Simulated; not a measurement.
# In2Nd6, PBE: a self-consistent calculation at fixed positions

Program: an electronic-structure code (development build), plane waves with its own PAW datasets. The cell is disordered. It was generated, and needn't be a real material.

## Input

Lengths are in Å, energies in eV and positions fractional. Keys for the starting density, mixing and convergence are left out.

```yaml
crystal:
  lattice:
    - [8.11025, 1.46921, -1.210313]
    - [-0.048659, 6.104091, 1.064259]
    - [1.293188, -0.150711, 4.755505]
  atoms:
    - { symbol: In, position: [0.007723, 0.646122, 0.778727] }
    - { symbol: In, position: [0.516858, 0.789384, 0.265419] }
    - { symbol: Nd, position: [0.386405, 0.368857, 0.276851] }
    - { symbol: Nd, position: [0.062153, 0.191417, 0.625895] }
    - { symbol: Nd, position: [0.704236, 0.495363, 0.651241] }
    - { symbol: Nd, position: [0.804123, 0.142149, 0.178587] }
    - { symbol: Nd, position: [0.169889, 0.851599, 0.16446] }
    - { symbol: Nd, position: [0.569821, 0.014773, 0.730943] }
kpoints:
  mp_grid: { grid: [3, 3, 4], shift: [0.0, 0.5, 0.5] }
magnetization:
  spin_polarized: false
scf:
  occupations: { method: fermi_dirac }
  lower_state_search: "off"
hamiltonian:
  pseudopotentials: { kind: paw }
  xc: pbe
basis:
  ecutwfc: 420
```

## Result

- Free energy: -55170.6187 eV per cell, -6896.3273 eV per atom (its zero depends on the PAW datasets)
- Energy extrapolated to zero smearing: -55169.0868 eV per cell
- Valence electrons: 110
- k-points at the start of the run: 18
- Spin: not polarised

Electrons near each atom are the smooth valence density's integral over a sphere (radii in Å: In 1.40, Nd 1.40). The spheres may overlap, only waves up to 11 Å⁻¹ are summed, and the values aren't ionic charges.

| Atom | Electrons |
|---|---|
| In 1 | 11.56 |
| In 2 | 11.80 |
| Nd 3 | 11.61 |
| Nd 4 | 11.70 |
| Nd 5 | 11.72 |
| Nd 6 | 11.69 |
| Nd 7 | 11.68 |
| Nd 8 | 11.73 |

Long-wave Fourier components of the smooth valence density, as its integral over the cell times exp(-iG·r), in electrons:

| h k l | d, Å | Re | Im |
|---|---|---|---|
| 1 0 0 | 8.212 | -2.48 | 5.89 |
| 0 1 0 | 6.090 | 6.15 | -0.26 |
| 1 1 0 | 5.223 | 5.02 | -3.86 |
| 0 0 1 | 4.865 | -5.52 | -2.38 |
| 1 -1 0 | 4.616 | -7.50 | 1.65 |
| 1 0 1 | 4.367 | -8.34 | 12.5 |
| 2 0 0 | 4.106 | 13.0 | -14.1 |
| 0 1 1 | 4.045 | 8.90 | 0.49 |
| 1 0 -1 | 4.025 | 15.6 | -17.3 |
| 1 1 1 | 3.888 | 8.98 | -10.5 |
| 2 1 0 | 3.627 | 15.1 | 0.17 |
| 0 1 -1 | 3.597 | 4.03 | 14.7 |
| 1 -1 -1 | 3.416 | -22.5 | 4.69 |
| 1 1 -1 | 3.303 | 4.22 | 28.8 |

This state isn't known to be the ground state.
